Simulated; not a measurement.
# VTe, a composed functional: a self-consistent calculation at fixed positions

Program: an electronic-structure code (development build), plane waves with its own PAW datasets. The cell is a known structure type with other elements put in, then strained and with its atoms displaced. It was generated, and needn't be a real material.

## Input

Lengths are in Å, energies in eV and positions fractional. Keys for the starting density, mixing and convergence are left out.

```yaml
crystal:
  lattice:
    - [0.037616, 2.68634, 2.81256]
    - [2.767466, 0.023605, 2.826571]
    - [2.788827, 2.721712, 0.002244]
  atoms:
    - { symbol: V, position: [0.999564, 0.970283, 0.003714] }
    - { symbol: Te, position: [0.505524, 0.469975, 0.519773] }
kpoints:
  mp_grid: { grid: [3, 3, 3], shift: [0, 0, 0] }
magnetization:
  spin_polarized: false
scf:
  occupations: { method: fermi_dirac }
hamiltonian:
  pseudopotentials: { kind: paw }
  xc:
    exchange: pbe
    correlation: pbe
    exx: { coeff: 0.234, omega: 0.34 }
basis:
  ecutwfc: 420
```

## Result

The hybrid ran on the mesh above. Its free energy and density were then corrected to a 6×6×6 mesh, by adding the change that a PBE run showed between the two meshes.

- Free energy: -9894.3007 eV per cell, -4947.1504 eV per atom (its zero depends on the PAW datasets)
- Valence electrons: 29
- k-points at the start of the run: 14
- Spin: not polarised

Electrons near each atom are the smooth valence density's integral over a sphere (radii in Å: V 1.40, Te 1.40). The spheres may overlap, only waves up to 11 Å⁻¹ are summed, and the values aren't ionic charges.

| Atom | Electrons |
|---|---|
| V 1 | 12.04 |
| Te 2 | 14.34 |

Long-wave Fourier components of the smooth valence density, as the integral over the cell of the density times exp(-iG·r), in electrons:

| h k l | d, Å | Re | Im |
|---|---|---|---|
| 1 1 1 | 3.206 | -1.33 | 1.19 |
| 0 0 1 | 3.203 | -1.13 | 1.06 |
| 0 1 0 | 3.168 | -1.20 | -0.24 |
| 1 0 0 | 3.147 | -1.20 | 0.37 |
| 1 1 0 | 2.818 | 16.5 | 2.85 |
| 0 1 1 | 2.759 | 16.3 | 1.84 |
| 1 0 1 | 2.692 | 16.0 | -1.48 |
| 1 2 1 | 1.977 | 11.1 | 3.24 |
| 1 0 -1 | 1.966 | 11.5 | 0.67 |
| 0 1 -1 | 1.951 | 10.9 | 2.94 |
| 1 1 2 | 1.948 | 11.4 | 0.28 |
| 2 1 1 | 1.942 | 11.2 | 0.91 |
| 1 -1 0 | 1.906 | 10.6 | -2.20 |
| 2 2 1 | 1.693 | -0.38 | 0.73 |

A later search on this cell and these settings reached a state 63 meV per atom lower, so the state above isn't the ground state.
